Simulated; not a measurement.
# SeRb2Cl6, a composed functional: a self-consistent calculation at fixed positions

Program: an electronic-structure code (development build), plane waves with its own PAW datasets. The cell is a slab in vacuum. It was generated, and needn't be a real material.

## Input

Lengths are in Å, energies in eV and positions fractional. Keys for the starting density, mixing and convergence are left out.

```yaml
crystal:
  lattice:
    - [6.976458, 0.0, 0.0]
    - [3.426091, -6.045657, 0.0]
    - [0.0, 0.0, 22.08762526]
  atoms:
    - { symbol: Se, position: [0.070105, 0.957091, 0.38483087] }
    - { symbol: Rb, position: [0.377665, 0.355947, 0.46069969] }
    - { symbol: Rb, position: [0.01552, 0.044058, 0.60121704] }
    - { symbol: Cl, position: [0.361431, 0.873343, 0.45969381] }
    - { symbol: Cl, position: [0.855606, 0.347156, 0.45300795] }
    - { symbol: Cl, position: [0.065968, 0.544854, 0.56744329] }
    - { symbol: Cl, position: [0.534555, 0.075133, 0.61516913] }
    - { symbol: Cl, position: [0.551757, 0.552359, 0.5985605] }
    - { symbol: Cl, position: [0.887292, 0.908005, 0.46401114] }
kpoints:
  mp_grid: { grid: [3, 3, 1], shift: [0.0, 0.5, 0.0] }
magnetization:
  spin_polarized: false
scf:
  occupations: { method: methfessel_paxton, width: 0.028 }
  lower_state_search: "off"
hamiltonian:
  pseudopotentials: { kind: paw }
  xc: { exchange: r2scan, correlation: pbe }
efield:
  axis: 3
  dipole_correction: true
  amplitude: 0.19
basis:
  ecutwfc: 500
```

## Result

- Free energy: -18539.6701 eV per cell, -2059.9633 eV per atom (its zero depends on the PAW datasets)
- Energy extrapolated to zero smearing: -18539.6691 eV per cell
- Valence electrons: 76
- k-points at the start of the run: 5
- Spin: not polarised

Electrons near each atom are the smooth valence density's integral over a sphere (radii in Å: Se 1.40, Rb 1.40, Cl 1.28). The spheres may overlap, only waves up to 11 Å⁻¹ are summed, and the values aren't ionic charges.

| Atom | Electrons |
|---|---|
| Se 1 | 14.70 |
| Rb 2 | 7.46 |
| Rb 3 | 7.45 |
| Cl 4 | 6.07 |
| Cl 5 | 6.14 |
| Cl 6 | 6.07 |
| Cl 7 | 6.02 |
| Cl 8 | 5.99 |
| Cl 9 | 6.13 |

Long-wave Fourier components of the smooth valence density, as the integral over the cell of the density times exp(-iG·r), in electrons:

| h k l | d, Å | Re | Im |
|---|---|---|---|
| 0 0 1 | 22.088 | -64.8 | -1.18 |
| 0 0 2 | 11.044 | 36.6 | 3.10 |
| 0 0 3 | 7.362 | -4.79 | -5.97 |
| 1 0 0 | 6.070 | 13.1 | -6.73 |
| 0 1 0 | 6.046 | 15.3 | -0.32 |
| 1 1 0 | 6.016 | 19.2 | 0.02 |
| 1 0 1 | 5.853 | -15.1 | -3.63 |
| 1 0 -1 | 5.853 | -5.94 | 14.7 |
| 0 1 1 | 5.831 | -8.16 | -6.56 |
| 0 1 -1 | 5.831 | -13.4 | 7.66 |
| 1 1 1 | 5.804 | -17.2 | -8.94 |
| 1 1 -1 | 5.804 | -12.6 | 7.84 |
| 0 0 4 | 5.522 | -17.5 | 9.28 |
| 1 0 2 | 5.319 | 10.5 | 10.0 |

This state isn't known to be the ground state.
